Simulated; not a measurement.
# BaF, r2SCAN: a self-consistent calculation at fixed positions

Program: an electronic-structure code (development build), plane waves with its own PAW datasets. The system is an isolated atom, molecule or cluster in a periodic box.

## Input

Lengths are in Å, energies in eV and positions fractional. Keys for the starting density, mixing and convergence are left out.

```yaml
crystal:
  lattice:
    - [12.195836, 0.0, 0.0]
    - [0.0, 10.940283, 0.0]
    - [0.0, 0.0, 12.829117]
  atoms:
    - { symbol: Ba, position: [0.281399, 0.931267, 0.313915] }
    - { symbol: F, position: [0.45228, 0.727849, 0.402265] }
kpoints:
  mp_grid: { grid: [1, 1, 1], shift: [0.0, 0.0, 0.0] }
magnetization:
  spin_polarized: false
scf:
  occupations: { method: fermi_dirac, width: 0.0116 }
  lower_state_search: "off"
hamiltonian:
  pseudopotentials: { kind: paw }
  xc: r2scan
basis:
  ecutwfc: 500
```

## Result

- Free energy: -6772.2006 eV per cell, -3386.1003 eV per atom (its zero depends on the PAW datasets)
- Energy extrapolated to zero smearing: -6772.1925 eV per cell
- Valence electrons: 17
- k-points at the start of the run: 1
- Spin: not polarised

Electrons near each atom are the smooth valence density's integral over a sphere (radii in Å: Ba 1.40, F 0.96). The spheres may overlap, only waves up to 11 Å⁻¹ are summed, and the values aren't ionic charges.

| Atom | Electrons |
|---|---|
| Ba 1 | 7.20 |
| F 2 | 6.61 |

Long-wave Fourier components of the smooth valence density, as its integral over the cell times exp(-iG·r), in electrons:

| h k l | d, Å | Re | Im |
|---|---|---|---|
| 0 0 1 | 12.829 | -9.50 | -12.3 |
| 1 0 0 | 12.196 | -8.81 | -10.6 |
| 0 1 0 | 10.940 | 6.62 | 10.9 |
| 1 0 1 | 8.839 | -2.14 | 10.3 |
| 1 0 -1 | 8.839 | 14.9 | -0.65 |
| 0 1 1 | 8.324 | 5.27 | -13.2 |
| 0 1 -1 | 8.324 | -9.13 | -1.21 |
| 1 1 0 | 8.144 | 4.95 | -14.3 |
| 1 -1 0 | 8.144 | -5.66 | 0.88 |
| 1 1 1 | 6.875 | -13.5 | 4.76 |
| 1 1 -1 | 6.875 | 7.17 | 11.5 |
| 1 -1 1 | 6.875 | 1.16 | 1.03 |
| 1 -1 -1 | 6.875 | 4.00 | -8.11 |
| 0 0 2 | 6.415 | -2.56 | 11.8 |

This state isn't known to be the ground state.
